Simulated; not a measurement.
# Pb3TiF4Br4, PBE +U: a self-consistent calculation at fixed positions

Program: an electronic-structure code (development build), plane waves with its own PAW datasets. The cell is a crystal's, with a point defect. It was generated, and needn't be a real material.

## Input

Lengths are in Å, energies in eV and positions fractional. Keys for the starting density, mixing and convergence are left out.

```yaml
crystal:
  lattice:
    - [8.01831, 0.059972, 0.027105]
    - [0.029986, 4.084795, -0.012665]
    - [0.024608, -0.022996, 7.410851]
  atoms:
    - { symbol: Pb, position: [0.991995, 0.446407, 0.19471] }
    - { symbol: Pb, position: [0.470144, 0.456473, 0.150458] }
    - { symbol: Ti, position: [0.259435, 0.980054, 0.793731], spin: 1.0 }
    - { symbol: Pb, position: [0.759571, 0.984137, 0.795667] }
    - { symbol: F, position: [0.011305, 0.003111, 0.00802] }
    - { symbol: F, position: [0.501239, 0.011627, 0.005143] }
    - { symbol: F, position: [0.229339, 0.516472, 0.982107] }
    - { symbol: F, position: [0.749962, 0.462213, 0.965955] }
    - { symbol: Br, position: [0.028195, 0.54618, 0.654457] }
    - { symbol: Br, position: [0.492206, 0.479091, 0.665775] }
    - { symbol: Br, position: [0.228572, 0.947728, 0.344569] }
    - { symbol: Br, position: [0.743299, 0.983377, 0.404934] }
kpoints:
  mp_grid: { grid: [3, 5, 3], shift: [0.0, 0.5, 0.0] }
magnetization:
  spin_polarized: true
scf:
  occupations: { method: fermi_dirac }
  lower_state_search: "off"
hamiltonian:
  pseudopotentials: { kind: paw }
  xc: pbe
  hubbard: { projectors: atomic, sites: [{ species: Ti, l: d, u_eff: 2.38 }] }
total_charge: 2
basis:
  ecutwfc: 420
```

## Result

- Free energy: -52604.9504 eV per cell, -4383.7459 eV per atom (its zero depends on the PAW datasets)
- Energy extrapolated to zero smearing: -52604.8488 eV per cell
- Valence electrons: 108
- k-points at the start of the run: 23
- Spin: collinear
- Total spin moment of the cell: about 0.7 μB

Electrons near each atom are the smooth valence density's integral over a sphere (radii in Å: Pb 1.40, Ti 1.40, F 0.96, Br 1.40). The spheres may overlap, only waves up to 11 Å⁻¹ are summed, and the values aren't ionic charges. The spin moments are the program's own, from other spheres that don't overlap.

| Atom | Electrons | Spin moment, μB |
|---|---|---|
| Pb 1 | 11.72 | -0.01 |
| Pb 2 | 11.81 | 0.00 |
| Ti 3 | 10.06 | 0.97 |
| Pb 4 | 11.76 | -0.01 |
| F 5 | 6.66 | -0.01 |
| F 6 | 6.70 | -0.01 |
| F 7 | 6.67 | -0.01 |
| F 8 | 6.67 | -0.01 |
| Br 9 | 5.97 | -0.10 |
| Br 10 | 5.97 | -0.09 |
| Br 11 | 5.97 | -0.06 |
| Br 12 | 5.92 | -0.09 |

Eigenvalues of the Hubbard occupation matrices (spin up; spin down):

- Ti 3 3d: 0.14 0.16 0.22 0.47 0.97; 0.09 0.12 0.14 0.18 0.27

Long-wave Fourier components of the smooth valence density, as its integral over the cell times exp(-iG·r), in electrons:

| h k l | d, Å | Re | Im |
|---|---|---|---|
| 1 0 0 | 8.018 | 1.68 | -1.67 |
| 0 0 1 | 7.411 | 29.5 | 3.85 |
| 1 0 1 | 5.460 | -5.71 | -3.97 |
| 1 0 -1 | 5.424 | 1.30 | 0.50 |
| 0 1 0 | 4.084 | -0.03 | -2.46 |
| 2 0 0 | 4.009 | 0.38 | 1.45 |
| 0 0 2 | 3.705 | -4.28 | -1.89 |
| 1 1 0 | 3.661 | 2.75 | 4.25 |
| 1 -1 0 | 3.618 | -2.99 | 1.10 |
| 0 1 -1 | 3.587 | 1.48 | -21.3 |
| 0 1 1 | 3.568 | -9.33 | 12.3 |
| 2 0 1 | 3.536 | 5.96 | -20.1 |
| 2 0 -1 | 3.516 | 3.21 | 23.2 |
| 1 0 2 | 3.372 | -6.47 | 4.50 |

This state isn't known to be the ground state.
